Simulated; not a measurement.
# Ir2Mo2, r2SCAN +U with spin-orbit coupling: a self-consistent calculation at fixed positions

Program: an electronic-structure code (development build), plane waves with its own PAW datasets. The cell matches entry 1523679 of the Crystallography Open Database, at 0.985 times its volume per atom.

## Input

Lengths are in Å, energies in eV and positions fractional. Keys for the starting density, mixing and convergence are left out.

```yaml
crystal:
  lattice:
    - [4.406256, 0.0, 0.0]
    - [0.0, 2.737868, 0.0]
    - [0.0, 0.0, 4.77933]
  atoms:
    - { symbol: Ir, position: [0.25, 0.5, 0.667] }
    - { symbol: Ir, position: [0.75, 0.5, 0.333] }
    - { symbol: Mo, position: [0.25, 0.0, 0.167] }
    - { symbol: Mo, position: [0.75, 0.0, 0.833] }
kpoints:
  mp_grid: { grid: [4, 7, 4], shift: [0.5, 0.5, 0.0] }
magnetization:
  noncollinear: true
  spin_orbit: true
scf:
  occupations: { method: fermi_dirac }
hamiltonian:
  pseudopotentials: { kind: paw_fr }
  xc: r2scan
  hubbard:
    projectors: all-electron-ortho-atomic
    sites: [{ species: Mo, l: d, u_eff: 6.74 }]
basis:
  ecutwfc: 500
```

## Result

- Free energy: -33756.4150 eV per cell, -8439.1037 eV per atom (its zero depends on the PAW datasets)
- Energy extrapolated to zero smearing: -33756.3630 eV per cell
- Valence electrons: 62
- k-points at the start of the run: 56 (the crystal's symmetry wasn't imposed)
- Spin: spinor wavefunctions, with every site's spin moment under 0.01 μB

Electrons near each atom are the smooth valence density's integral over a sphere (radii in Å: Ir 1.40, Mo 1.40). The spheres may overlap, only waves up to 11 Å⁻¹ are summed, and the values aren't ionic charges.

| Atom | Electrons |
|---|---|
| Ir 1 | 16.34 |
| Ir 2 | 16.34 |
| Mo 3 | 12.97 |
| Mo 4 | 12.97 |

Eigenvalues of the Hubbard occupation matrices (spin and orbital together):

- Mo 3 4d: 0.35 0.35 0.43 0.43 0.46 0.46 0.68 0.68 0.72 0.72
- Mo 4 4d: 0.35 0.35 0.43 0.43 0.46 0.46 0.68 0.68 0.72 0.72

Long-wave Fourier components of the smooth valence density, as its integral over the cell times exp(-iG·r), in electrons:

| h k l | d, Å | Re | Im |
|---|---|---|---|
| 0 0 1 | 4.779 | -2.70 | 0.00 |
| 1 0 1 | 3.240 | 4.11 | 0.00 |
| 1 0 -1 | 3.240 | -4.11 | 0.00 |
| 0 1 0 | 2.738 | -4.14 | 0.00 |
| 0 0 2 | 2.390 | -13.5 | 0.00 |
| 0 1 1 | 2.376 | 13.2 | 0.00 |
| 0 1 -1 | 2.376 | 13.2 | 0.00 |
| 2 0 0 | 2.203 | -23.5 | 0.00 |
| 1 0 2 | 2.101 | -18.8 | 0.00 |
| 1 0 -2 | 2.101 | 18.8 | 0.00 |
| 1 1 1 | 2.091 | -18.7 | 0.00 |
| 1 1 -1 | 2.091 | 18.7 | 0.00 |
| 1 -1 1 | 2.091 | -18.7 | 0.00 |
| 1 -1 -1 | 2.091 | 18.7 | 0.00 |

A later search on this cell and these settings reached a state 452 meV per atom lower, so the state above isn't the ground state.
